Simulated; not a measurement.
# FeCl3, r2SCAN: a self-consistent calculation at fixed positions

Program: an electronic-structure code (development build), plane waves with its own PAW datasets. The system is an isolated atom, molecule or cluster in a periodic box.

## Input

Lengths are in Å, energies in eV and positions fractional. Keys for the starting density, mixing and convergence are left out.

```yaml
crystal:
  lattice:
    - [11.014817, 0.0, 0.0]
    - [0.0, 11.014817, 0.0]
    - [0.0, 0.0, 11.014817]
  atoms:
    - { symbol: Fe, position: [0.5, 0.5, 0.5], spin: 4 }
    - { symbol: Cl, position: [0.677964978, 0.5, 0.573111005] }
    - { symbol: Cl, position: [0.411017511, 0.654122192, 0.573111005] }
    - { symbol: Cl, position: [0.411017511, 0.345877808, 0.573111005] }
kpoints:
  mp_grid: { grid: [1, 1, 1], shift: [0.0, 0.0, 0.0] }
magnetization:
  spin_polarized: true
scf:
  occupations: { method: fermi_dirac }
hamiltonian:
  pseudopotentials: { kind: paw }
  xc: r2scan
basis:
  ecutwfc: 500
```

## Result

- Free energy: -7739.2257 eV per cell, -1934.8064 eV per atom (its zero depends on the PAW datasets)
- Energy extrapolated to zero smearing: -7739.2256 eV per cell
- Valence electrons: 37
- k-points at the start of the run: 1
- Spin: collinear
- Total spin moment of the cell: about 5.0 μB

Electrons near each atom are the smooth valence density's integral over a sphere (radii in Å: Fe 1.40, Cl 1.28). The spheres may overlap, only waves up to 11 Å⁻¹ are summed, and the values aren't ionic charges. The spin moments are the program's own, from other spheres that don't overlap.

| Atom | Electrons | Spin moment, μB |
|---|---|---|
| Fe 1 | 15.58 | 3.64 |
| Cl 2 | 6.23 | 0.21 |
| Cl 3 | 6.23 | 0.21 |
| Cl 4 | 6.23 | 0.21 |

Long-wave Fourier components of the smooth valence density, as its integral over the cell times exp(-iG·r), in electrons:

| h k l | d, Å | Re | Im |
|---|---|---|---|
| 0 0 1 | 11.015 | -33.3 | 9.12 |
| 0 1 0 | 11.015 | -29.5 | 0.00 |
| 1 0 0 | 11.015 | -29.5 | -1.08 |
| 0 1 1 | 7.789 | 26.9 | -6.19 |
| 0 1 -1 | 7.789 | 26.9 | 6.19 |
| 1 0 1 | 7.789 | 27.4 | -5.27 |
| 1 0 -1 | 7.789 | 26.5 | 7.12 |
| 1 1 0 | 7.789 | 23.6 | -1.89 |
| 1 -1 0 | 7.789 | 23.6 | -1.89 |
| 1 1 1 | 6.359 | -21.1 | 5.52 |
| 1 1 -1 | 6.359 | -22.6 | -2.30 |
| 1 -1 1 | 6.359 | -21.1 | 5.52 |
| 1 -1 -1 | 6.359 | -22.6 | -2.30 |
| 0 0 2 | 5.507 | 24.6 | -13.9 |

This state isn't known to be the ground state.
